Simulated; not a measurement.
# Pt5Gd, a composed functional: a self-consistent calculation at fixed positions

Program: an electronic-structure code (development build), plane waves with its own PAW datasets. The cell is a known structure type with other elements put in, then strained and with its atoms displaced. It was generated, and needn't be a real material.

## Input

Lengths are in Å, energies in eV and positions fractional. Keys for the starting density, mixing and convergence are left out.

```yaml
crystal:
  lattice:
    - [5.522417, -0.009398, 0.09578]
    - [-2.769347, 4.818436, 0.013164]
    - [0.077362, 0.056942, 4.323248]
  atoms:
    - { symbol: Pt, position: [0.320576, 0.650517, 0.967621] }
    - { symbol: Pt, position: [0.663998, 0.329124, 0.981644] }
    - { symbol: Gd, position: [0.990496, 0.990625, 0.990308] }
    - { symbol: Pt, position: [0.52794, 0.018835, 0.455686] }
    - { symbol: Pt, position: [0.49677, 0.525148, 0.507] }
    - { symbol: Pt, position: [0.989189, 0.473335, 0.500801] }
kpoints:
  mp_grid: { grid: [4, 4, 4], shift: [0.0, 0.5, 0.0] }
magnetization:
  spin_polarized: false
scf:
  occupations: { method: fermi_dirac }
  lower_state_search: "off"
hamiltonian:
  pseudopotentials: { kind: paw }
  xc: { exchange: slater, correlation: pbe }
basis:
  ecutwfc: 420
```

## Result

- Free energy: -69817.5680 eV per cell, -11636.2613 eV per atom (its zero depends on the PAW datasets)
- Energy extrapolated to zero smearing: -69817.0495 eV per cell
- Valence electrons: 108
- k-points at the start of the run: 32
- Spin: not polarised

Electrons near each atom are the smooth valence density's integral over a sphere (radii in Å: Pt 1.40, Gd 1.40). The spheres may overlap, only waves up to 11 Å⁻¹ are summed, and the values aren't ionic charges.

| Atom | Electrons |
|---|---|
| Pt 1 | 17.06 |
| Pt 2 | 17.05 |
| Gd 3 | 15.66 |
| Pt 4 | 17.03 |
| Pt 5 | 17.05 |
| Pt 6 | 17.07 |

Long-wave Fourier components of the smooth valence density, as the integral over the cell of the density times exp(-iG·r), in electrons:

| h k l | d, Å | Re | Im |
|---|---|---|---|
| 0 1 0 | 4.812 | -15.8 | -2.02 |
| 1 -1 0 | 4.797 | -15.1 | 5.11 |
| 1 0 0 | 4.780 | -14.1 | 3.42 |
| 0 0 1 | 4.320 | -0.27 | 2.09 |
| 1 0 1 | 3.277 | 12.9 | -0.55 |
| 0 1 1 | 3.257 | 9.56 | -3.90 |
| 1 -1 1 | 3.239 | 10.2 | -1.31 |
| 1 -1 -1 | 3.182 | 11.7 | -6.17 |
| 0 1 -1 | 3.174 | 11.8 | 6.11 |
| 1 0 -1 | 3.138 | 9.50 | -3.76 |
| 1 -2 0 | 2.779 | 19.7 | -8.71 |
| 1 1 0 | 2.769 | 19.9 | 2.59 |
| 2 -1 0 | 2.760 | 19.3 | -2.71 |
| 0 2 0 | 2.406 | 25.1 | -1.79 |

This state isn't known to be the ground state. Spin polarisation was switched off, and a magnetic state may lie much lower.
